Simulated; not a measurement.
# Cs2PtCl6, PBE: a self-consistent calculation at fixed positions

Program: an electronic-structure code (development build), plane waves with its own PAW datasets. The cell is strained, with displaced atoms. It was generated, and needn't be a real material.

## Input

Lengths are in Å, energies in eV and positions fractional. Keys for the starting density, mixing and convergence are left out.

```yaml
crystal:
  lattice:
    - [-0.04289, 5.236514, 5.187554]
    - [5.121254, -0.01141, 5.156074]
    - [5.146361, 5.230142, -0.036518]
  atoms:
    - { symbol: Cs, position: [0.216696, 0.244004, 0.278489] }
    - { symbol: Cs, position: [0.761959, 0.769383, 0.740352] }
    - { symbol: Pt, position: [0.979444, 0.999917, 0.002676] }
    - { symbol: Cl, position: [0.746105, 0.264503, 0.241106] }
    - { symbol: Cl, position: [0.233459, 0.737574, 0.24998] }
    - { symbol: Cl, position: [0.235063, 0.804711, 0.728643] }
    - { symbol: Cl, position: [0.735858, 0.257949, 0.759164] }
    - { symbol: Cl, position: [0.237796, 0.233259, 0.762082] }
    - { symbol: Cl, position: [0.75509, 0.771568, 0.226327] }
kpoints:
  mp_grid: { grid: [3, 3, 3], shift: [0.0, 0.0, 0.0] }
magnetization:
  spin_polarized: false
scf:
  occupations: { method: fermi_dirac, width: 0.0927 }
  lower_state_search: "off"
hamiltonian:
  pseudopotentials: { kind: paw }
  xc: pbe
basis:
  ecutwfc: 420
```

## Result

- Free energy: -30351.8395 eV per cell, -3372.4266 eV per atom (its zero depends on the PAW datasets)
- Energy extrapolated to zero smearing: -30351.8377 eV per cell
- Valence electrons: 78
- k-points at the start of the run: 14
- Spin: not polarised

Electrons near each atom are the smooth valence density's integral over a sphere (radii in Å: Cs 1.40, Pt 1.40, Cl 1.28). The spheres may overlap, only waves up to 11 Å⁻¹ are summed, and the values aren't ionic charges.

| Atom | Electrons |
|---|---|
| Cs 1 | 6.69 |
| Cs 2 | 6.69 |
| Pt 3 | 16.63 |
| Cl 4 | 6.10 |
| Cl 5 | 6.09 |
| Cl 6 | 6.15 |
| Cl 7 | 6.10 |
| Cl 8 | 6.12 |
| Cl 9 | 6.20 |

Long-wave Fourier components of the smooth valence density, as the integral over the cell of the density times exp(-iG·r), in electrons:

| h k l | d, Å | Re | Im |
|---|---|---|---|
| 1 0 0 | 6.029 | 18.4 | 2.14 |
| 0 0 1 | 6.019 | 15.2 | -0.17 |
| 0 1 0 | 5.980 | 18.7 | -0.45 |
| 1 1 1 | 5.963 | 16.6 | 1.81 |
| 1 0 1 | 5.239 | 13.7 | 3.18 |
| 1 1 0 | 5.190 | 14.0 | 1.03 |
| 0 1 1 | 5.155 | 14.1 | 2.40 |
| 0 1 -1 | 3.689 | 11.5 | -2.23 |
| 2 1 1 | 3.685 | 11.6 | 1.10 |
| 1 0 -1 | 3.682 | 11.4 | 4.39 |
| 1 -1 0 | 3.681 | 12.2 | -0.28 |
| 1 1 2 | 3.668 | 11.8 | 0.37 |
| 1 2 1 | 3.634 | 12.0 | 3.76 |
| 2 0 1 | 3.158 | 10.2 | 2.71 |

This state isn't known to be the ground state.
